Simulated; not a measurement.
# V2Te2, r2SCAN: a self-consistent calculation at fixed positions

Program: an electronic-structure code (development build), plane waves with its own PAW datasets. The cell is a known structure type with other elements put in, at an estimated volume. It was generated, and needn't be a real material.

## Input

Lengths are in Å, energies in eV and positions fractional. Keys for the starting density, mixing and convergence are left out.

```yaml
crystal:
  lattice:
    - [5.81799167, 2.90899584, 2.90899584]
    - [2.90899584, 5.81799167, 2.90899584]
    - [2.90899584, 2.90899584, 5.81799167]
  atoms:
    - { symbol: V, position: [0.0, 0.0, 0.0], spin: 3.0 }
    - { symbol: V, position: [0.5, 0.5, 0.5], spin: -3.0 }
    - { symbol: Te, position: [0.25, 0.25, 0.25] }
    - { symbol: Te, position: [0.75, 0.75, 0.75] }
kpoints:
  mp_grid: { grid: [5, 5, 5], shift: [0.5, 0.5, 0.5] }
magnetization:
  spin_polarized: true
scf:
  occupations: { method: fermi_dirac, width: 0.0118 }
hamiltonian:
  pseudopotentials: { kind: paw }
  xc: r2scan
basis:
  ecutwfc: 500
```

## Result

- Free energy: -19825.7431 eV per cell, -4956.4358 eV per atom (its zero depends on the PAW datasets)
- Energy extrapolated to zero smearing: -19825.7431 eV per cell
- Valence electrons: 58
- k-points at the start of the run: 19
- Spin: collinear
- Total spin moment of the cell: about 0.0 μB

Electrons near each atom are the smooth valence density's integral over a sphere (radii in Å: V 1.40, Te 1.40). The spheres may overlap, only waves up to 11 Å⁻¹ are summed, and the values aren't ionic charges. The spin moments are the program's own, from other spheres that don't overlap.

| Atom | Electrons | Spin moment, μB |
|---|---|---|
| V 1 | 11.78 | 2.74 |
| V 2 | 11.78 | -2.74 |
| Te 3 | 14.28 | 0.00 |
| Te 4 | 14.28 | 0.00 |

Long-wave Fourier components of the smooth valence density, as the integral over the cell of the density times exp(-iG·r), in electrons:

| h k l | d, Å | Re | Im |
|---|---|---|---|
| 2 2 2 | 3.359 | -2.69 | 0.00 |
| 0 1 1 | 3.359 | -2.73 | 0.00 |
| 1 0 1 | 3.359 | -2.73 | 0.00 |
| 1 1 0 | 3.359 | -2.73 | 0.00 |
| 1 1 2 | 2.909 | 34.6 | 0.00 |
| 1 2 1 | 2.909 | 34.6 | 0.00 |
| 2 1 1 | 2.909 | 34.6 | 0.00 |
| 2 3 3 | 2.057 | 24.4 | 0.00 |
| 3 2 3 | 2.057 | 24.4 | 0.00 |
| 3 3 2 | 2.057 | 24.4 | 0.00 |
| 0 1 -1 | 2.057 | 24.4 | 0.00 |
| 1 0 -1 | 2.057 | 24.4 | 0.00 |
| 1 -1 0 | 2.057 | 24.4 | 0.00 |
| 3 4 3 | 1.754 | 0.08 | 0.00 |

This state isn't known to be the ground state.
